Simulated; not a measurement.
# F4Cl4Sn4, revPBE: a self-consistent calculation at fixed positions

Program: an electronic-structure code (development build), plane waves with its own PAW datasets. The cell is a slab in vacuum. It was generated, and needn't be a real material.

## Input

Lengths are in Å, energies in eV and positions fractional. Keys for the starting density, mixing and convergence are left out.

```yaml
crystal:
  lattice:
    - [4.137497, 0.0, 0.0]
    - [0.001383, -6.024993, 0.0]
    - [0.0, 0.0, 25.27975556]
  atoms:
    - { symbol: F, position: [0.256134, 0.385319, 0.40691361] }
    - { symbol: F, position: [0.784443, 0.104598, 0.60805527] }
    - { symbol: F, position: [0.30632, 0.881178, 0.59540141] }
    - { symbol: F, position: [0.781867, 0.605347, 0.39168759] }
    - { symbol: Cl, position: [0.30994, 0.401356, 0.55108252] }
    - { symbol: Cl, position: [0.753907, 0.09196, 0.33623743] }
    - { symbol: Cl, position: [0.277427, 0.892956, 0.45598023] }
    - { symbol: Cl, position: [0.823623, 0.590993, 0.66376257] }
    - { symbol: Sn, position: [0.305151, 0.19757, 0.63544712] }
    - { symbol: Sn, position: [0.754891, 0.298999, 0.43570661] }
    - { symbol: Sn, position: [0.240537, 0.716834, 0.36208568] }
    - { symbol: Sn, position: [0.777831, 0.763065, 0.5639178] }
kpoints:
  mp_grid: { grid: [4, 3, 1], shift: [0.5, 0.0, 0.0] }
magnetization:
  spin_polarized: false
scf:
  occupations: { method: cold, width: 0.0159 }
  lower_state_search: "off"
hamiltonian:
  pseudopotentials: { kind: paw }
  xc: revpbe
efield:
  axis: 3
  dipole_correction: true
basis:
  ecutwfc: 420
```

## Result

- Free energy: -31697.1137 eV per cell, -2641.4261 eV per atom (its zero depends on the PAW datasets)
- Energy extrapolated to zero smearing: -31697.1137 eV per cell
- Valence electrons: 112
- k-points at the start of the run: 6
- Spin: not polarised

Electrons near each atom are the smooth valence density's integral over a sphere (radii in Å: F 0.96, Cl 1.28, Sn 1.40). The spheres may overlap, only waves up to 11 Å⁻¹ are summed, and the values aren't ionic charges.

| Atom | Electrons |
|---|---|
| F 1 | 6.74 |
| F 2 | 6.74 |
| F 3 | 6.74 |
| F 4 | 6.75 |
| Cl 5 | 6.27 |
| Cl 6 | 6.17 |
| Cl 7 | 6.22 |
| Cl 8 | 6.17 |
| Sn 9 | 12.12 |
| Sn 10 | 12.01 |
| Sn 11 | 12.01 |
| Sn 12 | 11.96 |

Long-wave Fourier components of the smooth valence density, as the integral over the cell of the density times exp(-iG·r), in electrons:

| h k l | d, Å | Re | Im |
|---|---|---|---|
| 0 0 1 | 25.280 | -86.4 | 0.23 |
| 0 0 2 | 12.640 | 27.5 | -0.61 |
| 0 0 3 | 8.427 | 26.3 | 0.95 |
| 0 0 4 | 6.320 | -47.7 | -0.82 |
| 0 1 0 | 6.025 | -1.48 | 1.24 |
| 0 1 1 | 5.861 | 6.34 | 6.06 |
| 0 1 -1 | 5.861 | -3.05 | -7.94 |
| 0 1 2 | 5.439 | -5.56 | -14.0 |
| 0 1 -2 | 5.439 | 1.81 | 14.7 |
| 0 0 5 | 5.056 | 37.8 | 0.01 |
| 0 1 3 | 4.901 | -3.54 | 18.0 |
| 0 1 -3 | 4.901 | 6.81 | -18.0 |
| 0 1 4 | 4.361 | 17.7 | -12.2 |
| 0 1 -4 | 4.361 | -18.8 | 12.8 |

This state isn't known to be the ground state.
